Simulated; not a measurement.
# Sb2Cd2Br2Cl4, HSE06: a self-consistent calculation at fixed positions

Program: an electronic-structure code (development build), plane waves with its own PAW datasets. The cell is a known structure type with other elements put in, at an estimated volume. It was generated, and needn't be a real material.

## Input

Lengths are in Å, energies in eV and positions fractional. Keys for the starting density, mixing and convergence are left out.

```yaml
crystal:
  lattice:
    - [0.0, 4.050609, 0.0]
    - [6.665833, -2.025304, 0.0]
    - [0.192844, 0.0, -9.953091]
  atoms:
    - { symbol: Sb, position: [0.28673, 0.57346, 0.31185] }
    - { symbol: Sb, position: [0.71327, 0.42654, 0.68815] }
    - { symbol: Cd, position: [0.0, 0.0, 0.0] }
    - { symbol: Cd, position: [0.0, 0.0, 0.5] }
    - { symbol: Br, position: [0.36487, 0.72974, 0.92411] }
    - { symbol: Br, position: [0.63513, 0.27026, 0.07589] }
    - { symbol: Cl, position: [0.35424, 0.70848, 0.54971] }
    - { symbol: Cl, position: [0.64576, 0.29152, 0.45029] }
    - { symbol: Cl, position: [0.91539, 0.83078, 0.25877] }
    - { symbol: Cl, position: [0.08461, 0.16922, 0.74123] }
kpoints:
  mp_grid: { grid: [3, 2, 1], shift: [0, 0, 0] }
magnetization:
  spin_polarized: false
scf:
  occupations: { method: cold, width: 0.063 }
hamiltonian:
  pseudopotentials: { kind: paw }
  xc: hse06
basis:
  ecutwfc: 420
```

## Result

The hybrid ran on the mesh above. Its free energy and density were then corrected to a 5×3×2 mesh, by adding the change that a PBE run showed between the two meshes.

- Free energy: -39385.6045 eV per cell, -3938.5605 eV per atom (its zero depends on the PAW datasets)
- Valence electrons: 112
- k-points at the start of the run: 4
- Spin: not polarised

Electrons near each atom are the smooth valence density's integral over a sphere (radii in Å: Sb 1.40, Cd 1.40, Br 1.40, Cl 1.28). The spheres may overlap, only waves up to 11 Å⁻¹ are summed, and the values aren't ionic charges.

| Atom | Electrons |
|---|---|
| Sb 1 | 12.84 |
| Sb 2 | 12.84 |
| Cd 3 | 18.49 |
| Cd 4 | 18.58 |
| Br 5 | 6.05 |
| Br 6 | 6.05 |
| Cl 7 | 6.21 |
| Cl 8 | 6.21 |
| Cl 9 | 6.25 |
| Cl 10 | 6.25 |

Long-wave Fourier components of the smooth valence density, as its integral over the cell times exp(-iG·r), in electrons:

| h k l | d, Å | Re | Im |
|---|---|---|---|
| 0 0 1 | 9.953 | -12.3 | 0.00 |
| 0 1 0 | 6.665 | 14.1 | 0.00 |
| 0 1 1 | 5.588 | 21.4 | 0.00 |
| 0 1 -1 | 5.489 | -2.13 | 0.00 |
| 0 0 2 | 4.976 | 20.8 | 0.00 |
| 0 1 2 | 4.025 | 28.6 | 0.00 |
| 0 1 -2 | 3.951 | 46.6 | 0.00 |
| 1 0 0 | 3.876 | 22.9 | 0.00 |
| 1 -1 0 | 3.876 | 22.9 | 0.00 |
| 1 0 1 | 3.618 | -7.20 | 0.00 |
| 1 -1 -1 | 3.618 | -7.21 | 0.00 |
| 1 0 -1 | 3.605 | 10.6 | 0.00 |
| 1 -1 1 | 3.605 | 10.7 | 0.00 |
| 0 2 0 | 3.332 | 22.4 | 0.00 |

This state isn't known to be the ground state.
